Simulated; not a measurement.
# Au3RbSe2, r2SCAN: a self-consistent calculation at fixed positions

Program: an electronic-structure code (development build), plane waves with its own PAW datasets. The cell is strained, with displaced atoms. It was generated, and needn't be a real material.

## Input

Lengths are in Å, energies in eV and positions fractional. Keys for the starting density, mixing and convergence are left out.

```yaml
crystal:
  lattice:
    - [6.129912, -0.003027, 0.00633]
    - [-3.067577, 5.251184, -0.009939]
    - [0.00541, -0.006686, 5.210959]
  atoms:
    - { symbol: Au, position: [0.507778, 0.983822, 0.93507] }
    - { symbol: Au, position: [0.98842, 0.533151, 0.95928] }
    - { symbol: Au, position: [0.478505, 0.509924, 0.948589] }
    - { symbol: Rb, position: [0.986004, 0.979866, 0.486876] }
    - { symbol: Se, position: [0.691213, 0.320961, 0.330402] }
    - { symbol: Se, position: [0.348613, 0.679616, 0.70941] }
kpoints:
  mp_grid: { grid: [4, 4, 4], shift: [0.5, 0.5, 0.0] }
magnetization:
  spin_polarized: false
scf:
  occupations: { method: fermi_dirac }
  lower_state_search: "off"
hamiltonian:
  pseudopotentials: { kind: paw }
  xc: r2scan
basis:
  ecutwfc: 500
```

## Result

- Free energy: -53723.3174 eV per cell, -8953.8862 eV per atom (its zero depends on the PAW datasets)
- Energy extrapolated to zero smearing: -53723.3174 eV per cell
- Valence electrons: 98
- k-points at the start of the run: 32
- Spin: not polarised

Electrons near each atom are the smooth valence density's integral over a sphere (radii in Å: Au 1.40, Rb 1.40, Se 1.40). The spheres may overlap, only waves up to 11 Å⁻¹ are summed, and the values aren't ionic charges.

| Atom | Electrons |
|---|---|
| Au 1 | 18.37 |
| Au 2 | 17.97 |
| Au 3 | 18.25 |
| Rb 4 | 7.45 |
| Se 5 | 15.00 |
| Se 6 | 16.89 |

Long-wave Fourier components of the smooth valence density, as the integral over the cell of the density times exp(-iG·r), in electrons:

| h k l | d, Å | Re | Im |
|---|---|---|---|
| 1 -1 0 | 5.296 | -25.3 | 2.82 |
| 1 0 0 | 5.291 | -22.4 | 2.09 |
| 0 1 0 | 5.250 | -21.2 | 6.76 |
| 0 0 1 | 5.211 | 28.5 | 16.1 |
| 1 -1 1 | 3.720 | -30.9 | -0.60 |
| 1 0 1 | 3.714 | 6.34 | -13.4 |
| 1 0 -1 | 3.712 | -33.1 | 6.00 |
| 1 -1 -1 | 3.709 | 6.79 | 5.87 |
| 0 1 -1 | 3.703 | 7.19 | 9.99 |
| 0 1 1 | 3.694 | -36.4 | 3.63 |
| 2 -1 0 | 3.065 | 14.5 | -15.6 |
| 1 -2 0 | 3.041 | 13.0 | 2.21 |
| 1 1 0 | 3.038 | 14.0 | -0.04 |
| 2 -2 0 | 2.648 | 25.9 | 7.54 |

This state isn't known to be the ground state.
